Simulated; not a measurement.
# GaNi2Hf, revPBE with spin-orbit coupling: a self-consistent calculation at fixed positions

Program: an electronic-structure code (development build), plane waves with its own PAW datasets. The cell is strained, with displaced atoms. It was generated, and needn't be a real material.

## Input

Lengths are in Å, energies in eV and positions fractional. Keys for the starting density, mixing and convergence are left out.

```yaml
crystal:
  lattice:
    - [-0.045064, 2.974867, 3.01801]
    - [3.001928, -0.035305, 3.008251]
    - [3.02125, 2.98443, -0.054627]
  atoms:
    - { symbol: Ga, position: [0.00152, 0.994867, 0.985961] }
    - { symbol: Ni, position: [0.246449, 0.262014, 0.247124], spin: 2, spin_axis: [0.21664, -0.69936, 0.68115] }
    - { symbol: Ni, position: [0.770445, 0.748756, 0.733634], spin: 2, spin_axis: [0.21664, -0.69936, 0.68115] }
    - { symbol: Hf, position: [0.499723, 0.498197, 0.483659] }
kpoints:
  mp_grid: { grid: [5, 5, 5], shift: [0.0, 0.5, 0.0] }
magnetization:
  noncollinear: true
  spin_orbit: true
scf:
  occupations: { method: cold, width: 0.0108 }
hamiltonian:
  pseudopotentials: { kind: paw_fr }
  xc: revpbe
basis:
  ecutwfc: 420
```

## Result

- Free energy: -31225.0998 eV per cell, -7806.2750 eV per atom (its zero depends on the PAW datasets)
- Energy extrapolated to zero smearing: -31225.0998 eV per cell
- Valence electrons: 75
- k-points at the start of the run: 125
- Spin: spinor wavefunctions
- Total spin moment of the cell: about (0.0, -0.2, 0.2) μB

Electrons near each atom are the smooth valence density's integral over a sphere (radii in Å: Ga 1.40, Ni 1.38, Hf 1.40). The spheres may overlap, only waves up to 11 Å⁻¹ are summed, and the values aren't ionic charges. The spin moments are the program's own, under a smooth weight round each atom that overlaps its neighbours', so an atom can show some of a neighbour's spin and they needn't add up to the total.

| Atom | Electrons | Spin moment (x, y, z), μB |
|---|---|---|
| Ga 1 | 12.38 | 0.00, -0.01, 0.01 |
| Ni 2 | 17.93 | 0.01, -0.06, 0.07 |
| Ni 3 | 17.92 | 0.01, -0.06, 0.07 |
| Hf 4 | 24.24 | 0.00, -0.01, 0.02 |

Long-wave Fourier components of the smooth valence density, as the integral over the cell of the density times exp(-iG·r), in electrons:

| h k l | d, Å | Re | Im |
|---|---|---|---|
| 0 0 1 | 3.523 | -10.4 | -1.17 |
| 1 0 0 | 3.508 | -7.04 | -0.25 |
| 0 1 0 | 3.494 | -10.4 | 0.14 |
| 1 1 1 | 3.440 | -8.81 | -1.11 |
| 1 1 0 | 3.040 | -0.65 | 2.84 |
| 0 1 1 | 3.034 | -0.85 | 2.38 |
| 1 0 1 | 2.997 | -0.93 | 2.34 |
| 1 0 -1 | 2.170 | 42.5 | -4.56 |
| 0 1 -1 | 2.150 | 42.4 | -3.69 |
| 1 -1 0 | 2.141 | 42.3 | -0.85 |
| 1 2 1 | 2.125 | 41.9 | 1.34 |
| 1 1 2 | 2.123 | 41.6 | 4.97 |
| 2 1 1 | 2.118 | 41.8 | 0.49 |
| 1 1 -1 | 1.847 | -3.01 | 0.33 |

This state isn't known to be the ground state.
